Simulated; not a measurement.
# K2Br2O6F, r2SCAN: a self-consistent calculation at fixed positions

Program: an electronic-structure code (development build), plane waves with its own PAW datasets. The cell is a crystal's, with a point defect. It was generated, and needn't be a real material.

## Input

Lengths are in Å, energies in eV and positions fractional. Keys for the starting density, mixing and convergence are left out.

```yaml
crystal:
  lattice:
    - [4.694782, 0.012434, -0.049844]
    - [0.014953, 5.729129, -0.066361]
    - [2.155057, -0.072921, 6.626336]
  atoms:
    - { symbol: K, position: [0.635428, 0.244671, 0.700324] }
    - { symbol: K, position: [0.359741, 0.742078, 0.28742] }
    - { symbol: Br, position: [0.946691, 0.251642, 0.178203] }
    - { symbol: Br, position: [0.051465, 0.744388, 0.814008] }
    - { symbol: O, position: [0.29572, 0.249315, 0.111858] }
    - { symbol: O, position: [0.693325, 0.768746, 0.890516] }
    - { symbol: O, position: [0.854604, 0.464911, 0.302461] }
    - { symbol: O, position: [0.12031, 0.97515, 0.704741] }
    - { symbol: O, position: [0.15879, 0.534959, 0.684569] }
    - { symbol: O, position: [0.84769, 0.052664, 0.308785] }
    - { symbol: F, position: [0.255477, 0.241822, 0.38245] }
kpoints:
  mp_grid: { grid: [4, 3, 3], shift: [0.0, 0.5, 0.5] }
magnetization:
  spin_polarized: false
scf:
  occupations: { method: fermi_dirac }
  lower_state_search: "off"
hamiltonian:
  pseudopotentials: { kind: paw }
  xc: r2scan
basis:
  ecutwfc: 500
```

## Result

- Free energy: -12875.3162 eV per cell, -1170.4833 eV per atom (its zero depends on the PAW datasets)
- Energy extrapolated to zero smearing: -12875.2497 eV per cell
- Valence electrons: 75
- k-points at the start of the run: 19
- Spin: not polarised

Electrons near each atom are the smooth valence density's integral over a sphere (radii in Å: K 1.40, Br 1.40, O 0.95, F 0.96). The spheres may overlap, only waves up to 11 Å⁻¹ are summed, and the values aren't ionic charges.

| Atom | Electrons |
|---|---|
| K 1 | 7.82 |
| K 2 | 7.82 |
| Br 3 | 10.63 |
| Br 4 | 10.02 |
| O 5 | 5.85 |
| O 6 | 5.84 |
| O 7 | 6.05 |
| O 8 | 5.95 |
| O 9 | 6.01 |
| O 10 | 6.05 |
| F 11 | 6.63 |

Long-wave Fourier components of the smooth valence density, as its integral over the cell times exp(-iG·r), in electrons:

| h k l | d, Å | Re | Im |
|---|---|---|---|
| 0 0 1 | 6.647 | -3.65 | -4.60 |
| 0 1 0 | 5.728 | 0.62 | -7.53 |
| 1 0 0 | 4.480 | 8.84 | -6.03 |
| 0 1 -1 | 4.390 | 11.0 | 4.31 |
| 1 0 1 | 4.370 | -3.46 | 4.75 |
| 0 1 1 | 4.290 | -9.58 | 6.56 |
| 1 1 0 | 3.550 | -0.24 | 0.91 |
| 1 -1 0 | 3.508 | 1.07 | 1.72 |
| 1 -1 1 | 3.480 | 17.0 | -1.87 |
| 1 1 1 | 3.469 | -19.4 | 2.99 |
| 0 0 2 | 3.324 | -25.3 | 5.07 |
| 1 0 -1 | 3.287 | 0.01 | 3.62 |
| 1 0 2 | 3.160 | -13.4 | -0.69 |
| 0 1 -2 | 2.904 | 9.09 | -1.93 |

This state isn't known to be the ground state.
